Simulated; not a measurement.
# Mn2Ni2O6, PBEsol: a self-consistent calculation at fixed positions

Program: an electronic-structure code (development build), plane waves with its own PAW datasets. The cell is a known structure type with other elements put in, at an estimated volume. It was generated, and needn't be a real material.

## Input

Lengths are in Å, energies in eV and positions fractional. Keys for the starting density, mixing and convergence are left out.

```yaml
crystal:
  lattice:
    - [0.0, -2.79792132, 4.08198345]
    - [2.30997776, -1.57871809, -4.08198345]
    - [2.99114407, 1.57871809, 4.08198345]
  atoms:
    - { symbol: Mn, position: [0.6383, 0.3617, 0.0851] }
    - { symbol: Mn, position: [0.3617, 0.6383, 0.9149] }
    - { symbol: Ni, position: [0.8488, 0.1512, 0.4536] }
    - { symbol: Ni, position: [0.1512, 0.8488, 0.5464] }
    - { symbol: O, position: [0.04, 0.557, 0.744] }
    - { symbol: O, position: [0.443, 0.227, 0.744] }
    - { symbol: O, position: [0.773, 0.96, 0.744] }
    - { symbol: O, position: [0.96, 0.443, 0.256] }
    - { symbol: O, position: [0.557, 0.773, 0.256] }
    - { symbol: O, position: [0.227, 0.04, 0.256] }
kpoints:
  mp_grid: { grid: [5, 5, 4], shift: [0.5, 0.5, 0.0] }
magnetization:
  spin_polarized: false
scf:
  occupations: { method: fermi_dirac }
  lower_state_search: "off"
hamiltonian:
  pseudopotentials: { kind: paw }
  xc: pbesol
basis:
  ecutwfc: 420
```

## Result

- Free energy: -22707.7104 eV per cell, -2270.7710 eV per atom (its zero depends on the PAW datasets)
- Energy extrapolated to zero smearing: -22707.5331 eV per cell
- Valence electrons: 102
- k-points at the start of the run: 51
- Spin: not polarised

Electrons near each atom are the smooth valence density's integral over a sphere (radii in Å: Mn 1.40, Ni 1.38, O 0.95). The spheres may overlap, only waves up to 11 Å⁻¹ are summed, and the values aren't ionic charges.

| Atom | Electrons |
|---|---|
| Mn 1 | 14.92 |
| Mn 2 | 14.92 |
| Ni 3 | 18.64 |
| Ni 4 | 18.64 |
| O 5 | 5.63 |
| O 6 | 5.63 |
| O 7 | 5.63 |
| O 8 | 5.63 |
| O 9 | 5.63 |
| O 10 | 5.63 |

Long-wave Fourier components of the smooth valence density, as its integral over the cell times exp(-iG·r), in electrons:

| h k l | d, Å | Re | Im |
|---|---|---|---|
| 0 0 1 | 4.465 | -9.63 | 0.00 |
| 1 0 0 | 4.082 | 3.96 | 0.00 |
| 1 -1 1 | 4.082 | 3.96 | 0.00 |
| 0 1 0 | 4.082 | 3.96 | 0.00 |
| 0 1 -1 | 3.610 | -17.0 | 0.00 |
| 1 0 1 | 3.610 | -17.0 | 0.00 |
| 1 -1 0 | 3.610 | -17.0 | 0.00 |
| 0 1 1 | 2.639 | -34.7 | 0.00 |
| 1 0 -1 | 2.639 | -34.7 | 0.00 |
| 1 -1 2 | 2.639 | -34.7 | 0.00 |
| 1 -2 1 | 2.474 | 31.7 | 0.00 |
| 2 -1 1 | 2.474 | 31.7 | 0.00 |
| 1 1 0 | 2.474 | 31.7 | 0.00 |
| 0 1 -2 | 2.272 | 5.92 | 0.00 |

This state isn't known to be the ground state.
